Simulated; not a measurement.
# Ba3Ir3F9, PBE +U: a self-consistent calculation at fixed positions

Program: an electronic-structure code (development build), plane waves with its own PAW datasets. The cell is a known structure type with other elements put in, then strained and with its atoms displaced. It was generated, and needn't be a real material.

## Input

Lengths are in Å, energies in eV and positions fractional. Keys for the starting density, mixing and convergence are left out.

```yaml
crystal:
  lattice:
    - [3.108345, 5.301962, -0.073795]
    - [-2.831092, 5.14189, 0.032834]
    - [-0.22594, -3.510897, 7.650402]
  atoms:
    - { symbol: Ba, position: [0.008503, 0.001499, 0.997981] }
    - { symbol: Ir, position: [0.506446, 0.480352, 0.49764] }
    - { symbol: Ba, position: [0.217408, 0.205154, 0.643432] }
    - { symbol: Ba, position: [0.774323, 0.798049, 0.330535] }
    - { symbol: F, position: [0.507301, 0.499945, 0.003251] }
    - { symbol: F, position: [0.000158, 0.502012, 0.990229] }
    - { symbol: F, position: [0.493469, 0.0066, 0.007929] }
    - { symbol: Ir, position: [0.360044, 0.372072, 0.097368] }
    - { symbol: Ir, position: [0.629434, 0.637489, 0.897192] }
    - { symbol: F, position: [0.722341, 0.197499, 0.661553] }
    - { symbol: F, position: [0.718993, 0.742325, 0.663839] }
    - { symbol: F, position: [0.190614, 0.722267, 0.661511] }
    - { symbol: F, position: [0.266321, 0.805151, 0.339681] }
    - { symbol: F, position: [0.807754, 0.274161, 0.342995] }
    - { symbol: F, position: [0.275436, 0.25947, 0.336603] }
kpoints:
  mp_grid: { grid: [4, 4, 3], shift: [0.0, 0.0, 0.5] }
magnetization:
  spin_polarized: false
scf:
  occupations: { method: gaussian, width: 0.0138 }
  lower_state_search: "off"
hamiltonian:
  pseudopotentials: { kind: paw }
  xc: pbe
  hubbard:
    projectors: all-electron-ortho-atomic
    sites: [{ species: Ir, l: d, u_eff: 2.34 }]
basis:
  ecutwfc: 420
```

## Result

- Free energy: -60919.8684 eV per cell, -4061.3246 eV per atom (its zero depends on the PAW datasets)
- Energy extrapolated to zero smearing: -60919.8682 eV per cell
- Valence electrons: 144
- k-points at the start of the run: 26
- Spin: not polarised

Electrons near each atom are the smooth valence density's integral over a sphere (radii in Å: Ba 1.40, Ir 1.40, F 0.96). The spheres may overlap, only waves up to 11 Å⁻¹ are summed, and the values aren't ionic charges.

| Atom | Electrons |
|---|---|
| Ba 1 | 7.33 |
| Ir 2 | 15.79 |
| Ba 3 | 7.31 |
| Ba 4 | 7.31 |
| F 5 | 6.88 |
| F 6 | 6.90 |
| F 7 | 6.93 |
| Ir 8 | 16.70 |
| Ir 9 | 16.54 |
| F 10 | 6.68 |
| F 11 | 6.66 |
| F 12 | 6.66 |
| F 13 | 6.67 |
| F 14 | 6.67 |
| F 15 | 6.68 |

Eigenvalues of the Hubbard occupation matrices (for one spin):

- Ir 2 5d: 0.23 0.75 0.98 0.98 0.99
- Ir 8 5d: 0.53 0.64 0.93 0.97 0.98
- Ir 9 5d: 0.55 0.61 0.94 0.97 0.98

Long-wave Fourier components of the smooth valence density, as its integral over the cell times exp(-iG·r), in electrons:

| h k l | d, Å | Re | Im |
|---|---|---|---|
| 0 0 1 | 7.633 | 7.34 | -0.33 |
| 1 0 0 | 5.105 | -29.5 | -0.43 |
| 1 1 -1 | 5.093 | -28.7 | -1.28 |
| 0 1 0 | 4.952 | -27.2 | -1.46 |
| 1 0 -1 | 4.857 | 10.5 | -0.92 |
| 1 1 0 | 4.735 | 9.35 | 0.71 |
| 0 1 -1 | 4.569 | 9.30 | 3.18 |
| 1 1 -2 | 3.868 | -17.1 | -0.70 |
| 0 1 1 | 3.835 | -18.4 | 1.72 |
| 0 0 2 | 3.817 | 22.4 | 0.20 |
| 1 0 1 | 3.815 | -16.9 | -0.62 |
| 1 0 -2 | 3.520 | -4.55 | -2.38 |
| 1 1 1 | 3.431 | -6.47 | -0.89 |
| 0 1 -2 | 3.346 | -6.91 | -2.47 |

This state isn't known to be the ground state.
